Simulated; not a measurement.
# Hf2F2Ge2, revPBE0: a self-consistent calculation at fixed positions

Program: an electronic-structure code (development build), plane waves with its own PAW datasets. The cell is a known structure type with other elements put in, at an estimated volume. It was generated, and needn't be a real material.

## Input

Lengths are in Å, energies in eV and positions fractional. Keys for the starting density, mixing and convergence are left out.

```yaml
crystal:
  lattice:
    - [3.406911, 0.0, 0.0]
    - [0.0, 3.406911, 0.0]
    - [0.0, 0.0, 7.48288]
  atoms:
    - { symbol: Hf, position: [0.0, 0.5, 0.241] }
    - { symbol: Hf, position: [0.5, 0.0, 0.759] }
    - { symbol: F, position: [0.0, 0.5, 0.62] }
    - { symbol: F, position: [0.5, 0.0, 0.38] }
    - { symbol: Ge, position: [0.0, 0.0, 0.0] }
    - { symbol: Ge, position: [0.5, 0.5, 0.0] }
kpoints:
  mp_grid: { grid: [3, 3, 2], shift: [0, 0, 0] }
magnetization:
  spin_polarized: false
scf:
  occupations: { method: fermi_dirac }
hamiltonian:
  pseudopotentials: { kind: paw }
  xc: revpbe0
basis:
  ecutwfc: 420
```

## Result

The hybrid ran on the mesh above. Its free energy and density were then corrected to a 5×5×3 mesh, by adding the change that a revPBE run showed between the two meshes.

- Free energy: -41666.7116 eV per cell, -6944.4519 eV per atom (its zero depends on the PAW datasets)
- Valence electrons: 94
- k-points at the start of the run: 6
- Spin: not polarised

Electrons near each atom are the smooth valence density's integral over a sphere (radii in Å: Hf 1.40, F 0.96, Ge 1.40). The spheres may overlap, only waves up to 11 Å⁻¹ are summed, and the values aren't ionic charges.

| Atom | Electrons |
|---|---|
| Hf 1 | 24.32 |
| Hf 2 | 24.32 |
| F 3 | 6.71 |
| F 4 | 6.71 |
| Ge 5 | 14.20 |
| Ge 6 | 14.20 |

Long-wave Fourier components of the smooth valence density, as its integral over the cell times exp(-iG·r), in electrons:

| h k l | d, Å | Re | Im |
|---|---|---|---|
| 0 0 1 | 7.483 | 19.2 | 0.00 |
| 0 0 2 | 3.741 | -16.5 | 0.00 |
| 0 1 1 | 3.101 | 0.00 | 27.9 |
| 0 1 -1 | 3.101 | 0.00 | -27.9 |
| 1 0 1 | 3.101 | 0.00 | -27.9 |
| 1 0 -1 | 3.101 | 0.00 | 27.9 |
| 0 1 2 | 2.519 | 0.00 | 13.5 |
| 0 1 -2 | 2.519 | 0.00 | -13.5 |
| 1 0 2 | 2.519 | 0.00 | -13.5 |
| 1 0 -2 | 2.519 | 0.00 | 13.5 |
| 0 0 3 | 2.494 | 17.9 | 0.00 |
| 1 1 0 | 2.409 | -22.0 | 0.00 |
| 1 -1 0 | 2.409 | -22.0 | 0.00 |
| 1 1 1 | 2.293 | 21.5 | 0.00 |

This state isn't known to be the ground state.
